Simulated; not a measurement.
# Ge4Au4Y4, r2SCAN: a self-consistent calculation at fixed positions

Program: an electronic-structure code (development build), plane waves with its own PAW datasets. The cell is strained, with displaced atoms. It was generated, and needn't be a real material.

## Input

Lengths are in Å, energies in eV and positions fractional. Keys for the starting density, mixing and convergence are left out.

```yaml
crystal:
  lattice:
    - [6.697627, 3.885096, -0.021914]
    - [-2.249407, 3.914307, 0.101273]
    - [-0.102077, 0.134868, 7.749472]
  atoms:
    - { symbol: Ge, position: [0.149476, 0.491148, 0.840819] }
    - { symbol: Ge, position: [0.693133, 0.018946, 0.847882] }
    - { symbol: Ge, position: [0.320829, 0.002751, 0.331419] }
    - { symbol: Ge, position: [0.825295, 0.482281, 0.328771] }
    - { symbol: Au, position: [0.161987, 0.534849, 0.251972] }
    - { symbol: Au, position: [0.65421, 0.044042, 0.263962] }
    - { symbol: Au, position: [0.366686, 0.98733, 0.747618] }
    - { symbol: Au, position: [0.865431, 0.482792, 0.73924] }
    - { symbol: "Y", position: [0.040984, 0.970505, 0.049838] }
    - { symbol: "Y", position: [0.493185, 0.476266, 0.058551] }
    - { symbol: "Y", position: [0.012321, 0.01265, 0.547421] }
    - { symbol: "Y", position: [0.499445, 0.507712, 0.540782] }
kpoints:
  mp_grid: { grid: [3, 4, 3], shift: [0.5, 0.0, 0.5] }
magnetization:
  spin_polarized: false
scf:
  occupations: { method: fermi_dirac }
  lower_state_search: "off"
hamiltonian:
  pseudopotentials: { kind: paw }
  xc: r2scan
basis:
  ecutwfc: 500
```

## Result

- Free energy: -85313.5693 eV per cell, -7109.4641 eV per atom (its zero depends on the PAW datasets)
- Energy extrapolated to zero smearing: -85313.5193 eV per cell
- Valence electrons: 176
- k-points at the start of the run: 19
- Spin: not polarised

Electrons near each atom are the smooth valence density's integral over a sphere (radii in Å: Ge 1.40, Au 1.40, Y 1.40). The spheres may overlap, only waves up to 11 Å⁻¹ are summed, and the values aren't ionic charges.

| Atom | Electrons |
|---|---|
| Ge 1 | 13.14 |
| Ge 2 | 12.91 |
| Ge 3 | 13.10 |
| Ge 4 | 13.01 |
| Au 5 | 18.06 |
| Au 6 | 17.99 |
| Au 7 | 17.90 |
| Au 8 | 18.04 |
| Y 9 | 8.86 |
| Y 10 | 8.78 |
| Y 11 | 8.76 |
| Y 12 | 8.76 |

Long-wave Fourier components of the smooth valence density, as the integral over the cell of the density times exp(-iG·r), in electrons:

| h k l | d, Å | Re | Im |
|---|---|---|---|
| 0 0 1 | 7.744 | -1.56 | -2.30 |
| 1 0 0 | 7.743 | 2.33 | -2.44 |
| 1 0 -1 | 5.491 | 3.77 | -5.51 |
| 1 0 1 | 5.460 | -0.68 | 1.77 |
| 0 1 0 | 4.511 | -0.18 | -4.77 |
| 0 1 1 | 3.975 | 0.10 | 1.09 |
| 1 1 0 | 3.905 | -17.9 | 2.51 |
| 1 -1 0 | 3.891 | -37.3 | -3.54 |
| 0 0 2 | 3.872 | -54.3 | 24.0 |
| 2 0 0 | 3.871 | -13.9 | -1.68 |
| 0 1 -1 | 3.825 | -0.01 | -0.23 |
| 1 1 1 | 3.537 | 14.9 | 13.1 |
| 1 -1 -1 | 3.535 | -3.60 | 16.0 |
| 1 0 -2 | 3.471 | 2.23 | -1.69 |

This state isn't known to be the ground state.
